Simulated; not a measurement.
# Bi2O2I2, r2SCAN: a self-consistent calculation at fixed positions

Program: an electronic-structure code (development build), plane waves with its own PAW datasets. The cell matches entry 1010422 of the Crystallography Open Database, at 1.047 times its volume per atom.

## Input

Lengths are in Å, energies in eV and positions fractional. Keys for the starting density, mixing and convergence are left out.

```yaml
crystal:
  lattice:
    - [4.1533397, 0.0, 0.0]
    - [0.0, 4.1533397, 0.0]
    - [0.0, 0.0, 7.32165751]
  atoms:
    - { symbol: Bi, position: [0.0, 0.5, 0.132] }
    - { symbol: Bi, position: [0.5, 0.0, 0.868] }
    - { symbol: O, position: [0.0, 0.0, 0.0] }
    - { symbol: O, position: [0.5, 0.5, 0.0] }
    - { symbol: I, position: [0.0, 0.5, 0.667] }
    - { symbol: I, position: [0.5, 0.0, 0.333] }
kpoints:
  mp_grid: { grid: [4, 4, 3], shift: [0.0, 0.0, 0.5] }
magnetization:
  spin_polarized: false
scf:
  occupations: { method: fermi_dirac }
  lower_state_search: "off"
hamiltonian:
  pseudopotentials: { kind: paw }
  xc: r2scan
basis:
  ecutwfc: 500
```

## Result

- Free energy: -41015.0183 eV per cell, -6835.8364 eV per atom (its zero depends on the PAW datasets)
- Energy extrapolated to zero smearing: -41015.0168 eV per cell
- Valence electrons: 76
- k-points at the start of the run: 12
- Spin: not polarised

Electrons near each atom are the smooth valence density's integral over a sphere (radii in Å: Bi 1.40, O 0.95, I 1.40). The spheres may overlap, only waves up to 11 Å⁻¹ are summed, and the values aren't ionic charges.

| Atom | Electrons |
|---|---|
| Bi 1 | 12.68 |
| Bi 2 | 12.68 |
| O 3 | 5.74 |
| O 4 | 5.74 |
| I 5 | 15.19 |
| I 6 | 15.19 |

Long-wave Fourier components of the smooth valence density, as its integral over the cell times exp(-iG·r), in electrons:

| h k l | d, Å | Re | Im |
|---|---|---|---|
| 0 0 1 | 7.322 | 13.7 | 0.00 |
| 0 0 2 | 3.661 | -3.73 | 0.00 |
| 0 1 1 | 3.613 | 0.00 | -6.63 |
| 0 1 -1 | 3.613 | 0.00 | 6.63 |
| 1 0 1 | 3.613 | 0.00 | 6.63 |
| 1 0 -1 | 3.613 | 0.00 | -6.63 |
| 1 1 0 | 2.937 | -26.2 | 0.00 |
| 1 -1 0 | 2.937 | -26.2 | 0.00 |
| 0 1 2 | 2.746 | 0.00 | 30.3 |
| 0 1 -2 | 2.746 | 0.00 | -30.3 |
| 1 0 2 | 2.746 | 0.00 | -30.3 |
| 1 0 -2 | 2.746 | 0.00 | 30.3 |
| 1 1 1 | 2.726 | 8.20 | 0.00 |
| 1 1 -1 | 2.726 | 8.20 | 0.00 |

This state isn't known to be the ground state.
